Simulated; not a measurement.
# O2InNa, a composed functional: a self-consistent calculation at fixed positions

Program: an electronic-structure code (development build), plane waves with its own PAW datasets. The cell is a known structure type with other elements put in, then strained and with its atoms displaced. It was generated, and needn't be a real material.

## Input

Lengths are in Å, energies in eV and positions fractional. Keys for the starting density, mixing and convergence are left out.

```yaml
crystal:
  lattice:
    - [0.015353, 3.097215, -3.1e-05]
    - [2.872566, -1.534302, -0.006689]
    - [-0.743621, 1.544867, -5.666369]
  atoms:
    - { symbol: O, position: [0.310225, 0.751427, 0.188358] }
    - { symbol: O, position: [0.730447, 0.293357, 0.812141] }
    - { symbol: In, position: [0.966985, 0.971535, 0.986497] }
    - { symbol: Na, position: [0.469493, 0.572024, 0.522795] }
kpoints:
  mp_grid: { grid: [4, 4, 2], shift: [0, 0, 0] }
magnetization:
  spin_polarized: false
scf:
  occupations: { method: fermi_dirac }
hamiltonian:
  pseudopotentials: { kind: paw }
  xc: { preset: r2scan0, exx: 0.352 }
basis:
  ecutwfc: 500
```

## Result

The hybrid ran on the mesh above. Its free energy and density were then corrected to a 7×6×3 mesh, by adding the change that an r2SCAN run showed between the two meshes.

- Free energy: -8237.3444 eV per cell, -2059.3361 eV per atom (its zero depends on the PAW datasets)
- Valence electrons: 34
- k-points at the start of the run: 20
- Spin: not polarised

Electrons near each atom are the smooth valence density's integral over a sphere (radii in Å: O 0.95, In 1.40, Na 1.40). The spheres may overlap, only waves up to 11 Å⁻¹ are summed, and the values aren't ionic charges.

| Atom | Electrons |
|---|---|
| O 1 | 5.78 |
| O 2 | 5.82 |
| In 3 | 11.92 |
| Na 4 | 8.33 |

Long-wave Fourier components of the smooth valence density, as the integral over the cell of the density times exp(-iG·r), in electrons:

| h k l | d, Å | Re | Im |
|---|---|---|---|
| 0 0 1 | 5.668 | 7.10 | 1.98 |
| 0 1 0 | 2.856 | 0.06 | 4.29 |
| 0 0 2 | 2.834 | 6.96 | -0.60 |
| 1 0 0 | 2.696 | -1.66 | 0.45 |
| 0 1 -1 | 2.694 | 4.72 | -0.15 |
| 1 -1 1 | 2.674 | 1.14 | -2.30 |
| 1 0 1 | 2.621 | 4.50 | 3.30 |
| 1 -1 0 | 2.601 | 3.97 | 3.87 |
| 0 1 1 | 2.428 | 17.7 | -2.73 |
| 1 0 -1 | 2.283 | 17.1 | 1.87 |
| 1 -1 2 | 2.270 | 17.8 | 3.26 |
| 0 1 -2 | 2.156 | -4.16 | 1.54 |
| 1 0 2 | 2.153 | -3.93 | 2.96 |
| 1 -1 -1 | 2.142 | -3.25 | -4.36 |

This state isn't known to be the ground state.
